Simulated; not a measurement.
# SnMnRh2, PBEsol: a self-consistent calculation at fixed positions

Program: an electronic-structure code (development build), plane waves with its own PAW datasets. The cell is a known structure type with other elements put in, at an estimated volume. It was generated, and needn't be a real material.

## Input

Lengths are in Å, energies in eV and positions fractional. Keys for the starting density, mixing and convergence are left out.

```yaml
crystal:
  lattice:
    - [0.0, 3.090242, 3.090242]
    - [3.090242, 0.0, 3.090242]
    - [3.090242, 3.090242, 0.0]
  atoms:
    - { symbol: Sn, position: [0.5, 0.5, 0.5] }
    - { symbol: Mn, position: [0.0, 0.0, 0.0] }
    - { symbol: Rh, position: [0.25, 0.25, 0.25] }
    - { symbol: Rh, position: [0.75, 0.75, 0.75] }
kpoints:
  mp_grid: { grid: [5, 5, 5], shift: [0.0, 0.0, 0.0] }
magnetization:
  spin_polarized: false
scf:
  occupations: { method: fermi_dirac }
  lower_state_search: "off"
hamiltonian:
  pseudopotentials: { kind: paw }
  xc: pbesol
basis:
  ecutwfc: 420
```

## Result

- Free energy: -22495.8641 eV per cell, -5623.9660 eV per atom (its zero depends on the PAW datasets)
- Energy extrapolated to zero smearing: -22495.6810 eV per cell
- Valence electrons: 63
- k-points at the start of the run: 10
- Spin: not polarised

Electrons near each atom are the smooth valence density's integral over a sphere (radii in Å: Sn 1.40, Mn 1.40, Rh 1.40). The spheres may overlap, only waves up to 11 Å⁻¹ are summed, and the values aren't ionic charges.

| Atom | Electrons |
|---|---|
| Sn 1 | 12.60 |
| Mn 2 | 14.54 |
| Rh 3 | 16.41 |
| Rh 4 | 16.41 |

Long-wave Fourier components of the smooth valence density, as its integral over the cell times exp(-iG·r), in electrons:

| h k l | d, Å | Re | Im |
|---|---|---|---|
| 0 0 1 | 3.568 | 2.13 | 0.00 |
| 0 1 0 | 3.568 | 2.13 | 0.00 |
| 1 0 0 | 3.568 | 2.13 | 0.00 |
| 1 1 1 | 3.568 | 2.13 | 0.00 |
| 0 1 1 | 3.090 | -3.03 | 0.00 |
| 1 0 1 | 3.090 | -3.03 | 0.00 |
| 1 1 0 | 3.090 | -3.03 | 0.00 |
| 0 1 -1 | 2.185 | 29.1 | 0.00 |
| 1 0 -1 | 2.185 | 29.1 | 0.00 |
| 1 1 2 | 2.185 | 29.1 | 0.00 |
| 1 2 1 | 2.185 | 29.1 | 0.00 |
| 1 -1 0 | 2.185 | 29.1 | 0.00 |
| 2 1 1 | 2.185 | 29.1 | 0.00 |
| 0 1 2 | 1.863 | 2.20 | 0.00 |

This state isn't known to be the ground state.
